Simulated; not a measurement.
# F2Se4Cu2S, PBE +U: a self-consistent calculation at fixed positions

Program: an electronic-structure code (development build), plane waves with its own PAW datasets. The cell is a crystal's, with a point defect. It was generated, and needn't be a real material.

## Input

Lengths are in Å, energies in eV and positions fractional. Keys for the starting density, mixing and convergence are left out.

```yaml
crystal:
  lattice:
    - [4.033443, 0.061645, -0.118868]
    - [0.061645, 4.105832, -0.05657]
    - [-0.258275, -0.122914, 8.171486]
  atoms:
    - { symbol: F, position: [0.234637, 0.746244, 0.501074] }
    - { symbol: F, position: [0.747769, 0.228423, 0.494023] }
    - { symbol: Se, position: [0.248855, 0.225833, 0.167406] }
    - { symbol: Se, position: [0.758771, 0.760436, 0.829459] }
    - { symbol: Cu, position: [0.279661, 0.760848, 0.005041] }
    - { symbol: Cu, position: [0.725546, 0.264459, 0.988452] }
    - { symbol: Se, position: [0.25876, 0.254951, 0.66156] }
    - { symbol: Se, position: [0.762592, 0.75166, 0.336311] }
    - { symbol: S, position: [0.913914, 0.62797, 0.549456] }
kpoints:
  mp_grid: { grid: [5, 5, 3], shift: [0.5, 0.5, 0.5] }
magnetization:
  spin_polarized: true
  magnetic_field: -28.71
scf:
  occupations: { method: fermi_dirac }
hamiltonian:
  pseudopotentials: { kind: paw }
  xc: pbe
  hubbard: { projectors: atomic, sites: [{ species: Cu, l: d, u_eff: 4.17 }] }
basis:
  ecutwfc: 420
```

## Result

- Free energy: -37634.0615 eV per cell, -4181.5624 eV per atom (its zero depends on the PAW datasets)
- Energy extrapolated to zero smearing: -37633.9723 eV per cell
- Valence electrons: 122
- k-points at the start of the run: 38
- Spin: collinear, with every site's spin moment under 0.01 μB

Electrons near each atom are the smooth valence density's integral over a sphere (radii in Å: F 0.96, Se 1.40, Cu 1.40, S 1.32). The spheres may overlap, only waves up to 11 Å⁻¹ are summed, and the values aren't ionic charges.

| Atom | Electrons |
|---|---|
| F 1 | 6.99 |
| F 2 | 6.74 |
| Se 3 | 15.03 |
| Se 4 | 15.12 |
| Cu 5 | 18.66 |
| Cu 6 | 18.62 |
| Se 7 | 15.03 |
| Se 8 | 15.50 |
| S 9 | 7.65 |

Long-wave Fourier components of the smooth valence density, as its integral over the cell times exp(-iG·r), in electrons:

| h k l | d, Å | Re | Im |
|---|---|---|---|
| 0 0 1 | 8.158 | 16.9 | 2.15 |
| 0 1 0 | 4.103 | 0.27 | 2.68 |
| 0 0 2 | 4.079 | 22.3 | -0.76 |
| 1 0 0 | 4.026 | -0.83 | 1.91 |
| 0 1 -1 | 3.707 | 2.26 | -0.02 |
| 1 0 -1 | 3.700 | -5.82 | -1.70 |
| 0 1 1 | 3.626 | 2.88 | -4.32 |
| 1 0 1 | 3.527 | -10.3 | -1.78 |
| 1 0 -2 | 2.956 | 36.7 | 0.10 |
| 0 1 -2 | 2.933 | 30.5 | 0.50 |
| 1 1 0 | 2.916 | -5.86 | 0.74 |
| 0 1 2 | 2.854 | -34.1 | 1.09 |
| 1 -1 0 | 2.833 | 3.02 | -6.03 |
| 1 1 -1 | 2.803 | 23.1 | -5.44 |

This state isn't known to be the ground state.
